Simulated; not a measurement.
# Tl2Mo2P2S10, r2SCAN: a self-consistent calculation at fixed positions

Program: an electronic-structure code (development build), plane waves with its own PAW datasets. The cell is disordered. It was generated, and needn't be a real material.

## Input

Lengths are in Å, energies in eV and positions fractional. Keys for the starting density, mixing and convergence are left out.

```yaml
crystal:
  lattice:
    - [6.056978, -0.207189, -0.655925]
    - [0.806178, 8.239589, -0.930575]
    - [-1.587619, 1.153917, 8.202232]
  atoms:
    - { symbol: Tl, position: [0.227685, 0.007679, 0.246681] }
    - { symbol: Tl, position: [0.917023, 0.58138, 0.007044] }
    - { symbol: Mo, position: [0.50676, 0.33512, 0.694368] }
    - { symbol: Mo, position: [0.132133, 0.678975, 0.667463] }
    - { symbol: P, position: [0.429078, 0.581828, 0.035642] }
    - { symbol: P, position: [0.625908, 0.691962, 0.650533] }
    - { symbol: S, position: [0.828492, 0.957969, 0.846218] }
    - { symbol: S, position: [0.50741, 0.299223, 0.235319] }
    - { symbol: S, position: [0.227131, 0.507815, 0.360518] }
    - { symbol: S, position: [0.765726, 0.570439, 0.345607] }
    - { symbol: S, position: [0.809176, 0.227504, 0.051242] }
    - { symbol: S, position: [0.035915, 0.337268, 0.771817] }
    - { symbol: S, position: [0.365589, 0.987204, 0.625844] }
    - { symbol: S, position: [0.360306, 0.098302, 0.935081] }
    - { symbol: S, position: [0.958035, 0.24697, 0.4446] }
    - { symbol: S, position: [0.666085, 0.862647, 0.130382] }
kpoints:
  mp_grid: { grid: [3, 2, 3], shift: [0.5, 0.5, 0.5] }
magnetization:
  spin_polarized: false
scf:
  occupations: { method: fermi_dirac }
  lower_state_search: "off"
hamiltonian:
  pseudopotentials: { kind: paw }
  xc: r2scan
basis:
  ecutwfc: 500
```

## Result

- Free energy: -43409.3635 eV per cell, -2713.0852 eV per atom (its zero depends on the PAW datasets)
- Energy extrapolated to zero smearing: -43409.0373 eV per cell
- Valence electrons: 124
- k-points at the start of the run: 9
- Spin: not polarised

Electrons near each atom are the smooth valence density's integral over a sphere (radii in Å: Tl 1.40, Mo 1.40, P 1.39, S 1.32). The spheres may overlap, only waves up to 11 Å⁻¹ are summed, and the values aren't ionic charges.

| Atom | Electrons |
|---|---|
| Tl 1 | 11.13 |
| Tl 2 | 11.17 |
| Mo 3 | 11.89 |
| Mo 4 | 11.92 |
| P 5 | 3.85 |
| P 6 | 3.90 |
| S 7 | 4.89 |
| S 8 | 4.91 |
| S 9 | 4.93 |
| S 10 | 4.91 |
| S 11 | 4.95 |
| S 12 | 4.95 |
| S 13 | 4.93 |
| S 14 | 4.87 |
| S 15 | 4.86 |
| S 16 | 4.92 |

Long-wave Fourier components of the smooth valence density, as its integral over the cell times exp(-iG·r), in electrons:

| h k l | d, Å | Re | Im |
|---|---|---|---|
| 0 1 0 | 8.304 | -11.1 | -3.10 |
| 0 0 1 | 8.051 | 5.67 | 7.51 |
| 0 1 1 | 5.875 | 1.85 | -6.80 |
| 1 0 0 | 5.803 | 2.11 | -6.20 |
| 0 1 -1 | 5.690 | 5.22 | 9.33 |
| 1 0 -1 | 5.558 | 2.43 | 14.3 |
| 1 1 0 | 4.948 | -6.00 | 2.59 |
| 1 1 -1 | 4.741 | 8.72 | -3.30 |
| 1 -1 0 | 4.586 | -6.81 | -19.6 |
| 1 -1 -1 | 4.505 | 0.88 | 4.32 |
| 1 0 1 | 4.157 | 4.17 | 10.7 |
| 0 2 0 | 4.152 | 4.01 | -8.11 |
| 0 0 2 | 4.025 | -13.2 | -12.9 |
| 1 0 -2 | 3.895 | 13.5 | 4.17 |

This state isn't known to be the ground state.
